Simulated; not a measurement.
# O6La2Co2, PBE +U: a self-consistent calculation at fixed positions

Program: an electronic-structure code (development build), plane waves with its own PAW datasets. The cell matches entry 1533633 of the Crystallography Open Database, at 1.020 times its volume per atom.

## Input

Lengths are in Å, energies in eV and positions fractional. Keys for the starting density, mixing and convergence are left out.

```yaml
crystal:
  lattice:
    - [-2.76950258, 2.7341851, 3.84107802]
    - [2.62789035, -2.7341851, 3.84107802]
    - [2.76950258, 2.7341851, -3.84107802]
  atoms:
    - { symbol: O, position: [0.6932, 0.25, 0.9432] }
    - { symbol: O, position: [0.3068, 0.75, 0.0568] }
    - { symbol: La, position: [0.25019, 0.25, 0.50019] }
    - { symbol: La, position: [0.74981, 0.75, 0.49981] }
    - { symbol: O, position: [0.2625, 0.2534, 0.0573] }
    - { symbol: O, position: [0.8039, 0.2466, 0.5091] }
    - { symbol: O, position: [0.7375, 0.7466, 0.9427] }
    - { symbol: O, position: [0.1961, 0.7534, 0.4909] }
    - { symbol: Co, position: [0.5, 0.0, 0.0], spin: 3.0 }
    - { symbol: Co, position: [0.0, 0.5, 0.0], spin: 3.0 }
kpoints:
  mp_grid: { grid: [4, 4, 5], shift: [0.0, 0.0, 0.5] }
magnetization:
  spin_polarized: true
scf:
  occupations: { method: fermi_dirac }
hamiltonian:
  pseudopotentials: { kind: paw }
  xc: pbe
  hubbard:
    projectors: all-electron-ortho-atomic
    sites: [{ species: Co, l: d, u_eff: 3.06 }]
basis:
  ecutwfc: 420
```

## Result

- Free energy: -26161.1514 eV per cell, -2616.1151 eV per atom (its zero depends on the PAW datasets)
- Energy extrapolated to zero smearing: -26161.1331 eV per cell
- Valence electrons: 92
- k-points at the start of the run: 42
- Spin: collinear
- Total spin moment of the cell: about 4.0 μB

Electrons near each atom are the smooth valence density's integral over a sphere (radii in Å: O 0.95, La 1.40, Co 1.39). The spheres may overlap, only waves up to 11 Å⁻¹ are summed, and the values aren't ionic charges. The spin moments are the program's own, from other spheres that don't overlap.

| Atom | Electrons | Spin moment, μB |
|---|---|---|
| O 1 | 5.70 | -0.01 |
| O 2 | 5.70 | -0.01 |
| La 3 | 8.18 | 0.01 |
| La 4 | 8.18 | 0.01 |
| O 5 | 5.70 | -0.03 |
| O 6 | 5.70 | -0.01 |
| O 7 | 5.70 | -0.03 |
| O 8 | 5.70 | -0.01 |
| Co 9 | 17.56 | 1.87 |
| Co 10 | 17.56 | 1.88 |

Long-wave Fourier components of the smooth valence density, as the integral over the cell of the density times exp(-iG·r), in electrons:

| h k l | d, Å | Re | Im |
|---|---|---|---|
| 0 1 -1 | 4.455 | -1.03 | 0.00 |
| 1 0 0 | 4.455 | -1.04 | 0.00 |
| 1 1 -1 | 3.841 | -25.6 | 0.00 |
| 0 0 1 | 3.841 | 25.0 | 0.00 |
| 1 -1 0 | 3.841 | -25.0 | 0.00 |
| 1 -1 1 | 2.734 | -21.4 | 0.00 |
| 2 0 -1 | 2.734 | 21.1 | 0.00 |
| 1 1 -2 | 2.734 | -21.1 | 0.00 |
| 0 2 -1 | 2.698 | 22.6 | 0.00 |
| 1 1 0 | 2.698 | -22.6 | 0.00 |
| 1 -1 -1 | 2.698 | -22.5 | 0.00 |
| 0 1 -2 | 2.330 | 1.00 | 0.00 |
| 2 -1 0 | 2.330 | -0.92 | 0.00 |
| 2 1 -2 | 2.330 | -0.07 | 0.00 |

This state isn't known to be the ground state.
